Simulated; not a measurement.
# ZnAl2Se4, r2SCAN: a self-consistent calculation at fixed positions

Program: an electronic-structure code (development build), plane waves with its own PAW datasets. The cell is strained, with displaced atoms. It was generated, and needn't be a real material.

## Input

Lengths are in Å, energies in eV and positions fractional. Keys for the starting density, mixing and convergence are left out.

```yaml
crystal:
  lattice:
    - [0.026399, 5.594973, -0.06829]
    - [5.495777, 0.026399, -0.138993]
    - [2.898743, 2.878318, -5.68818]
  atoms:
    - { symbol: Zn, position: [0.993235, 0.018599, 0.009813] }
    - { symbol: Al, position: [0.757144, 0.229174, 0.514119] }
    - { symbol: Se, position: [0.396155, 0.387577, 0.73831] }
    - { symbol: Se, position: [0.600864, 0.122919, 0.259536] }
    - { symbol: Se, position: [0.886159, 0.881164, 0.727597] }
    - { symbol: Se, position: [0.126856, 0.62606, 0.264109] }
    - { symbol: Al, position: [0.498572, 0.482664, 0.015097] }
kpoints:
  mp_grid: { grid: [4, 4, 3], shift: [0.5, 0.5, 0.0] }
magnetization:
  spin_polarized: false
scf:
  occupations: { method: fermi_dirac }
  lower_state_search: "off"
hamiltonian:
  pseudopotentials: { kind: paw }
  xc: r2scan
basis:
  ecutwfc: 500
```

## Result

- Free energy: -26325.3974 eV per cell, -3760.7711 eV per atom (its zero depends on the PAW datasets)
- Energy extrapolated to zero smearing: -26325.3974 eV per cell
- Valence electrons: 82
- k-points at the start of the run: 24
- Spin: not polarised

Electrons near each atom are the smooth valence density's integral over a sphere (radii in Å: Zn 1.40, Al 1.40, Se 1.40). The spheres may overlap, only waves up to 11 Å⁻¹ are summed, and the values aren't ionic charges.

| Atom | Electrons |
|---|---|
| Zn 1 | 11.24 |
| Al 2 | 2.33 |
| Se 3 | 15.17 |
| Se 4 | 15.23 |
| Se 5 | 15.23 |
| Se 6 | 15.16 |
| Al 7 | 2.23 |

Long-wave Fourier components of the smooth valence density, as the integral over the cell of the density times exp(-iG·r), in electrons:

| h k l | d, Å | Re | Im |
|---|---|---|---|
| 0 0 1 | 5.578 | 5.38 | -0.72 |
| 1 0 1 | 5.049 | 5.39 | -0.94 |
| 0 1 1 | 5.026 | 7.98 | -1.94 |
| 1 0 0 | 4.953 | 6.78 | 0.87 |
| 0 1 0 | 4.832 | 8.65 | -2.13 |
| 1 1 1 | 3.935 | 9.25 | 0.07 |
| 1 -1 0 | 3.901 | 9.31 | -1.16 |
| 1 1 2 | 3.298 | 9.46 | -47.9 |
| 1 -1 -1 | 3.225 | 9.49 | -43.5 |
| 1 -1 1 | 3.170 | 8.31 | 45.7 |
| 0 1 2 | 3.153 | 8.73 | -4.11 |
| 1 1 0 | 3.139 | 11.6 | 44.0 |
| 1 0 2 | 3.132 | 11.9 | -0.04 |
| 1 0 -1 | 3.063 | 9.16 | -0.44 |

This state isn't known to be the ground state.
